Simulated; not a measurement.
# Fe2O4H2, r2SCAN +U: a self-consistent calculation at fixed positions

Program: an electronic-structure code (development build), plane waves with its own PAW datasets. The cell matches entry 1011026 of the Crystallography Open Database, at 1.046 times its volume per atom.

## Input

Lengths are in Å, energies in eV and positions fractional. Keys for the starting density, mixing and convergence are left out.

```yaml
crystal:
  lattice:
    - [-3.92856709, 0.0, 0.0]
    - [0.0, -6.34966076, 1.55315443]
    - [0.0, 6.34966076, 1.55315443]
  symmetry: { detect: false, time_reversal: true }
  atoms:
    - { symbol: Fe, position: [0.75, 0.322, 0.678], spin: 4.0 }
    - { symbol: Fe, position: [0.25, 0.678, 0.322], spin: 4.0 }
    - { symbol: O, position: [0.75, 0.718, 0.282] }
    - { symbol: O, position: [0.25, 0.282, 0.718] }
    - { symbol: O, position: [0.75, 0.925, 0.075] }
    - { symbol: O, position: [0.25, 0.075, 0.925] }
    - { symbol: H, position: [0.0, 0.0, 0.0] }
    - { symbol: H, position: [0.5, 0.0, 0.0] }
kpoints:
  mp_grid: { grid: [5, 6, 6], shift: [0.0, 0.0, 0.0] }
magnetization:
  spin_polarized: true
scf:
  occupations: { method: fermi_dirac }
  lower_state_search: standard
hamiltonian:
  pseudopotentials: { kind: paw }
  xc: r2scan
  hubbard:
    projectors: all-electron-ortho-atomic
    sites: [{ species: Fe, l: d, u_eff: 1.12 }]
basis:
  ecutwfc: 500
```

## Result

- Free energy: -11276.6199 eV per cell, -1409.5775 eV per atom (its zero depends on the PAW datasets)
- Energy extrapolated to zero smearing: -11276.6196 eV per cell
- Valence electrons: 58
- k-points at the start of the run: 92
- Spin: collinear
- Total spin moment of the cell: about 0.0 μB

Electrons near each atom are the smooth valence density's integral over a sphere (radii in Å: Fe 1.40, O 0.95, H 0.66). The spheres may overlap, only waves up to 11 Å⁻¹ are summed, and the values aren't ionic charges. The spin moments are the program's own, from other spheres that don't overlap.

| Atom | Electrons | Spin moment, μB |
|---|---|---|
| Fe 1 | 15.65 | 3.99 |
| Fe 2 | 15.65 | -3.99 |
| O 3 | 5.78 | 0.00 |
| O 4 | 5.78 | 0.00 |
| O 5 | 5.73 | 0.11 |
| O 6 | 5.73 | -0.11 |
| H 7 | 0.58 | 0.00 |
| H 8 | 0.58 | 0.00 |

Long-wave Fourier components of the smooth valence density, as its integral over the cell times exp(-iG·r), in electrons:

| h k l | d, Å | Re | Im |
|---|---|---|---|
| 0 1 -1 | 6.350 | -20.0 | 0.00 |
| 1 1 -1 | 3.341 | -22.4 | 0.00 |
| 1 -1 1 | 3.341 | 22.4 | 0.00 |
| 0 2 -2 | 3.175 | -0.73 | 0.00 |
| 0 0 1 | 3.017 | -2.51 | 0.00 |
| 0 1 0 | 3.017 | -2.51 | 0.00 |
| 0 1 -2 | 2.504 | 26.0 | 0.00 |
| 0 2 -1 | 2.504 | 26.0 | 0.00 |
| 1 2 -2 | 2.469 | 6.26 | 0.00 |
| 1 -2 2 | 2.469 | -6.26 | 0.00 |
| 1 0 1 | 2.393 | -6.59 | 0.00 |
| 1 0 -1 | 2.393 | 6.59 | 0.00 |
| 1 1 0 | 2.393 | 6.59 | 0.00 |
| 1 -1 0 | 2.393 | -6.59 | 0.00 |

This state isn't known to be the ground state.
